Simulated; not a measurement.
# Ga4Nb2Eu, a composed functional: a self-consistent calculation at fixed positions

Program: an electronic-structure code (development build), plane waves with its own PAW datasets. The cell is a crystal's, with a point defect. It was generated, and needn't be a real material.

## Input

Lengths are in Å, energies in eV and positions fractional. Keys for the starting density, mixing and convergence are left out.

```yaml
crystal:
  lattice:
    - [0.0338, -0.070846, 5.646273]
    - [3.432006, -3.459705, 2.887282]
    - [3.444559, 3.506058, -2.845845]
  atoms:
    - { symbol: Ga, position: [0.293375, 0.00032, 0.595872] }
    - { symbol: Nb, position: [0.305923, 0.396378, 0.000706] }
    - { symbol: Ga, position: [0.691568, 0.001749, 0.390184] }
    - { symbol: Ga, position: [0.696108, 0.595885, 0.99456] }
    - { symbol: Nb, position: [0.741904, 0.50585, 0.48833] }
    - { symbol: Ga, position: [0.244183, 0.497577, 0.494011] }
    - { symbol: Eu, position: [0.003756, 0.993643, 0.002144] }
kpoints:
  mp_grid: { grid: [4, 4, 4], shift: [0.0, 0.5, 0.0] }
magnetization:
  spin_polarized: false
scf:
  occupations: { method: fermi_dirac, width: 0.1404 }
  lower_state_search: "off"
hamiltonian:
  pseudopotentials: { kind: paw }
  xc:
    exchange: { pbe: { weight: 1.0, kappa: 0.875, mu: 0.1769 } }
    correlation: lyp
basis:
  ecutwfc: 420
```

## Result

- Free energy: -32807.7341 eV per cell, -4686.8192 eV per atom (its zero depends on the PAW datasets)
- Energy extrapolated to zero smearing: -32807.0471 eV per cell
- Valence electrons: 95
- k-points at the start of the run: 32
- Spin: not polarised

Electrons near each atom are the smooth valence density's integral over a sphere (radii in Å: Ga 1.40, Nb 1.40, Eu 1.40). The spheres may overlap, only waves up to 11 Å⁻¹ are summed, and the values aren't ionic charges.

| Atom | Electrons |
|---|---|
| Ga 1 | 12.11 |
| Nb 2 | 11.35 |
| Ga 3 | 12.11 |
| Ga 4 | 12.10 |
| Nb 5 | 11.29 |
| Ga 6 | 12.08 |
| Eu 7 | 14.84 |

Long-wave Fourier components of the smooth valence density, as its integral over the cell times exp(-iG·r), in electrons:

| h k l | d, Å | Re | Im |
|---|---|---|---|
| 0 0 1 | 4.902 | -4.41 | -1.79 |
| 0 1 0 | 4.835 | -2.69 | 0.82 |
| 1 1 -1 | 4.422 | 0.37 | -2.20 |
| 1 1 0 | 4.389 | -0.08 | -0.16 |
| 1 0 -1 | 4.337 | -0.93 | 2.64 |
| 1 0 0 | 4.314 | -1.10 | -0.64 |
| 0 1 -1 | 3.446 | -1.32 | 1.29 |
| 0 1 1 | 3.438 | -1.83 | 1.03 |
| 2 1 -1 | 2.822 | 26.7 | 0.49 |
| 1 1 -2 | 2.736 | 17.8 | -0.05 |
| 1 2 -1 | 2.725 | 13.9 | 5.22 |
| 1 2 0 | 2.715 | 15.5 | -0.22 |
| 1 0 -2 | 2.713 | 18.8 | -0.53 |
| 1 1 1 | 2.712 | 19.3 | -4.12 |

This state isn't known to be the ground state.
